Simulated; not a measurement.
# S2Sn2Ca2O10, PBE: a self-consistent calculation at fixed positions

Program: an electronic-structure code (development build), plane waves with its own PAW datasets. The cell is a known structure type with other elements put in, at an estimated volume. It was generated, and needn't be a real material.

## Input

Lengths are in Å, energies in eV and positions fractional. Keys for the starting density, mixing and convergence are left out.

```yaml
crystal:
  lattice:
    - [-7.388112, 0.0, 0.0]
    - [-1.36419, -4.592486, 3.161246]
    - [-1.36419, 4.592486, 3.161246]
  atoms:
    - { symbol: S, position: [0.25, 0.81804, 0.18196] }
    - { symbol: S, position: [0.75, 0.18196, 0.81804] }
    - { symbol: Sn, position: [0.5, 0.5, 0.5] }
    - { symbol: Sn, position: [0.0, 0.5, 0.5] }
    - { symbol: Ca, position: [0.75, 0.83738, 0.16262] }
    - { symbol: Ca, position: [0.25, 0.16262, 0.83738] }
    - { symbol: O, position: [0.25, 0.41319, 0.58681] }
    - { symbol: O, position: [0.75, 0.58681, 0.41319] }
    - { symbol: O, position: [0.0886, 0.10776, 0.24328] }
    - { symbol: O, position: [0.4114, 0.75672, 0.89224] }
    - { symbol: O, position: [0.9114, 0.89224, 0.75672] }
    - { symbol: O, position: [0.5886, 0.24328, 0.10776] }
    - { symbol: O, position: [0.62776, 0.17837, 0.60227] }
    - { symbol: O, position: [0.87224, 0.39773, 0.82163] }
    - { symbol: O, position: [0.37224, 0.82163, 0.39773] }
    - { symbol: O, position: [0.12776, 0.60227, 0.17837] }
kpoints:
  mp_grid: { grid: [3, 4, 4], shift: [0.5, 0.0, 0.0] }
magnetization:
  spin_polarized: false
scf:
  occupations: { method: fermi_dirac }
  lower_state_search: "off"
hamiltonian:
  pseudopotentials: { kind: paw }
  xc: pbe
basis:
  ecutwfc: 420
```

## Result

- Free energy: -23157.2717 eV per cell, -1447.3295 eV per atom (its zero depends on the PAW datasets)
- Energy extrapolated to zero smearing: -23157.2399 eV per cell
- Valence electrons: 120
- k-points at the start of the run: 17
- Spin: not polarised

Electrons near each atom are the smooth valence density's integral over a sphere (radii in Å: S 1.32, Sn 1.40, Ca 1.40, O 0.95). The spheres may overlap, only waves up to 11 Å⁻¹ are summed, and the values aren't ionic charges.

| Atom | Electrons |
|---|---|
| S 1 | 7.02 |
| S 2 | 7.02 |
| Sn 3 | 12.61 |
| Sn 4 | 12.61 |
| Ca 5 | 8.42 |
| Ca 6 | 8.42 |
| O 7 | 5.75 |
| O 8 | 5.75 |
| O 9 | 5.75 |
| O 10 | 5.75 |
| O 11 | 5.75 |
| O 12 | 5.75 |
| O 13 | 5.74 |
| O 14 | 5.74 |
| O 15 | 5.74 |
| O 16 | 5.74 |

Long-wave Fourier components of the smooth valence density, as its integral over the cell times exp(-iG·r), in electrons:

| h k l | d, Å | Re | Im |
|---|---|---|---|
| 0 0 1 | 5.208 | -15.2 | 0.00 |
| 0 1 0 | 5.208 | -15.2 | 0.00 |
| 1 0 1 | 4.992 | 0.03 | 0.00 |
| 1 1 0 | 4.992 | -0.03 | 0.00 |
| 0 1 -1 | 4.593 | 9.55 | 0.00 |
| 1 1 -1 | 3.803 | 3.59 | 0.00 |
| 1 -1 1 | 3.803 | -3.59 | 0.00 |
| 1 0 -1 | 3.602 | 4.26 | 0.00 |
| 1 -1 0 | 3.602 | -4.26 | 0.00 |
| 2 0 1 | 3.393 | -31.3 | 0.00 |
| 2 1 0 | 3.393 | -31.3 | 0.00 |
| 2 0 0 | 3.392 | -2.23 | 0.00 |
| 0 1 1 | 3.161 | 35.3 | 0.00 |
| 2 1 1 | 2.974 | -9.04 | 0.00 |

This state isn't known to be the ground state.
